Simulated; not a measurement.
# Cs2Ni2Br6, PBE: a self-consistent calculation at fixed positions

Program: an electronic-structure code (development build), plane waves with its own PAW datasets. The cell matches entry 1562944 of the Crystallography Open Database, at 1.049 times its volume per atom.

## Input

Lengths are in Å, energies in eV and positions fractional. Keys for the starting density, mixing and convergence are left out.

```yaml
crystal:
  lattice:
    - [7.550152, 0.0, 0.0]
    - [-3.775076, 6.538626, 0.0]
    - [0.0, 0.0, 6.301581]
  atoms:
    - { symbol: Cs, position: [0.3333, 0.6667, 0.75] }
    - { symbol: Cs, position: [0.6666, 0.3333, 0.25] }
    - { symbol: Ni, position: [0.0, 0.0, 0.0] }
    - { symbol: Ni, position: [0.0, 0.0, 0.5] }
    - { symbol: Br, position: [0.15752, 0.31504, 0.25] }
    - { symbol: Br, position: [0.84248, 0.15752, 0.75] }
    - { symbol: Br, position: [0.68496, 0.84248, 0.25] }
    - { symbol: Br, position: [0.84248, 0.68496, 0.75] }
    - { symbol: Br, position: [0.15752, 0.84248, 0.25] }
    - { symbol: Br, position: [0.31504, 0.15752, 0.75] }
kpoints:
  mp_grid: { grid: [3, 3, 3], shift: [0.0, 0.0, 0.5] }
magnetization:
  spin_polarized: false
scf:
  occupations: { method: fermi_dirac }
  lower_state_search: "off"
hamiltonian:
  pseudopotentials: { kind: paw }
  xc: pbe
basis:
  ecutwfc: 420
```

## Result

- Free energy: -39728.8437 eV per cell, -3972.8844 eV per atom (its zero depends on the PAW datasets)
- Energy extrapolated to zero smearing: -39728.6322 eV per cell
- Valence electrons: 96
- k-points at the start of the run: 8
- Spin: not polarised

Electrons near each atom are the smooth valence density's integral over a sphere (radii in Å: Cs 1.40, Ni 1.38, Br 1.40). The spheres may overlap, only waves up to 11 Å⁻¹ are summed, and the values aren't ionic charges.

| Atom | Electrons |
|---|---|
| Cs 1 | 6.68 |
| Cs 2 | 6.68 |
| Ni 3 | 17.23 |
| Ni 4 | 17.23 |
| Br 5 | 6.08 |
| Br 6 | 6.08 |
| Br 7 | 6.08 |
| Br 8 | 6.08 |
| Br 9 | 6.08 |
| Br 10 | 6.08 |

Long-wave Fourier components of the smooth valence density, as its integral over the cell times exp(-iG·r), in electrons:

| h k l | d, Å | Re | Im |
|---|---|---|---|
| 0 1 0 | 6.539 | 34.8 | 0.00 |
| 1 0 0 | 6.539 | 34.8 | 0.00 |
| 1 -1 0 | 6.539 | 34.8 | 0.00 |
| 0 1 1 | 4.537 | -2.01 | 0.00 |
| 0 1 -1 | 4.537 | 2.01 | 0.00 |
| 1 0 1 | 4.537 | 2.01 | 0.00 |
| 1 0 -1 | 4.537 | -2.01 | 0.00 |
| 1 -1 1 | 4.537 | -2.01 | 0.00 |
| 1 -1 -1 | 4.537 | 2.01 | 0.00 |
| 1 1 0 | 3.775 | 30.3 | 0.00 |
| 1 -2 0 | 3.775 | 30.3 | 0.00 |
| 2 -1 0 | 3.775 | 30.3 | 0.01 |
| 0 2 0 | 3.269 | 14.8 | 0.00 |
| 2 0 0 | 3.269 | 14.8 | 0.00 |

This state isn't known to be the ground state.
